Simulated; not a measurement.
# SbS4Na3, PBE with spin-orbit coupling: a self-consistent calculation at fixed positions

Program: an electronic-structure code (development build), plane waves with its own PAW datasets. The cell is a known structure type with other elements put in, then strained and with its atoms displaced. It was generated, and needn't be a real material. It carries a charge of +2 e.

## Input

Lengths are in Å, energies in eV and positions fractional. Keys for the starting density, mixing and convergence are left out.

```yaml
crystal:
  lattice:
    - [-3.678443, 3.744946, 3.72734]
    - [3.621131, -3.6919, 3.616983]
    - [3.673935, 3.687392, -3.674294]
  atoms:
    - { symbol: Sb, position: [0.978002, 0.025379, 0.979252] }
    - { symbol: S, position: [0.422462, 0.437228, 0.41706] }
    - { symbol: S, position: [0.660136, 0.019804, 0.013998] }
    - { symbol: S, position: [0.049875, 0.996919, 0.614314] }
    - { symbol: S, position: [0.958884, 0.597383, 0.95762] }
    - { symbol: Na, position: [0.955325, 0.469101, 0.50172] }
    - { symbol: Na, position: [0.473466, 0.03473, 0.487434] }
    - { symbol: Na, position: [0.512086, 0.525679, 0.996296] }
kpoints:
  mp_grid: { grid: [4, 4, 4], shift: [0.5, 0.0, 0.0] }
magnetization:
  noncollinear: true
  spin_orbit: true
scf:
  occupations: { method: cold, width: 0.2853 }
hamiltonian:
  pseudopotentials: { kind: paw_fr }
  xc: pbe
total_charge: 2
basis:
  ecutwfc: 420
```

## Result

- Free energy: -14565.3760 eV per cell, -1820.6720 eV per atom (its zero depends on the PAW datasets)
- Energy extrapolated to zero smearing: -14565.3731 eV per cell
- Valence electrons: 64
- k-points at the start of the run: 32
- Spin: spinor wavefunctions, with every site's spin moment under 0.01 μB

Electrons near each atom are the smooth valence density's integral over a sphere (radii in Å: Sb 1.40, S 1.32, Na 1.40). The spheres may overlap, only waves up to 11 Å⁻¹ are summed, and the values aren't ionic charges.

| Atom | Electrons |
|---|---|
| Sb 1 | 13.10 |
| S 2 | 4.89 |
| S 3 | 5.34 |
| S 4 | 4.99 |
| S 5 | 4.97 |
| Na 6 | 8.19 |
| Na 7 | 8.13 |
| Na 8 | 8.15 |

Long-wave Fourier components of the smooth valence density, as the integral over the cell of the density times exp(-iG·r), in electrons:

| h k l | d, Å | Re | Im |
|---|---|---|---|
| 1 0 0 | 5.261 | 6.22 | 4.65 |
| 1 0 -1 | 5.216 | 6.59 | 0.99 |
| 1 -1 0 | 5.209 | 7.23 | -0.49 |
| 0 0 1 | 5.203 | 5.66 | 2.77 |
| 0 1 -1 | 5.186 | 6.80 | 1.61 |
| 0 1 0 | 5.135 | 5.12 | -3.44 |
| 1 -1 1 | 3.716 | 22.0 | 9.43 |
| 1 1 -1 | 3.671 | 19.5 | 1.44 |
| 1 -1 -1 | 3.647 | 19.5 | 5.61 |
| 2 -1 0 | 3.042 | -1.38 | -3.11 |
| 2 0 -1 | 3.031 | -0.28 | -8.57 |
| 1 0 1 | 3.024 | 3.05 | 10.7 |
| 2 -1 -1 | 3.014 | -0.46 | -2.52 |
| 0 1 -2 | 3.011 | 0.99 | 0.60 |

A later search on this cell and these settings reached a state 11 meV per atom lower, so the state above isn't the ground state.
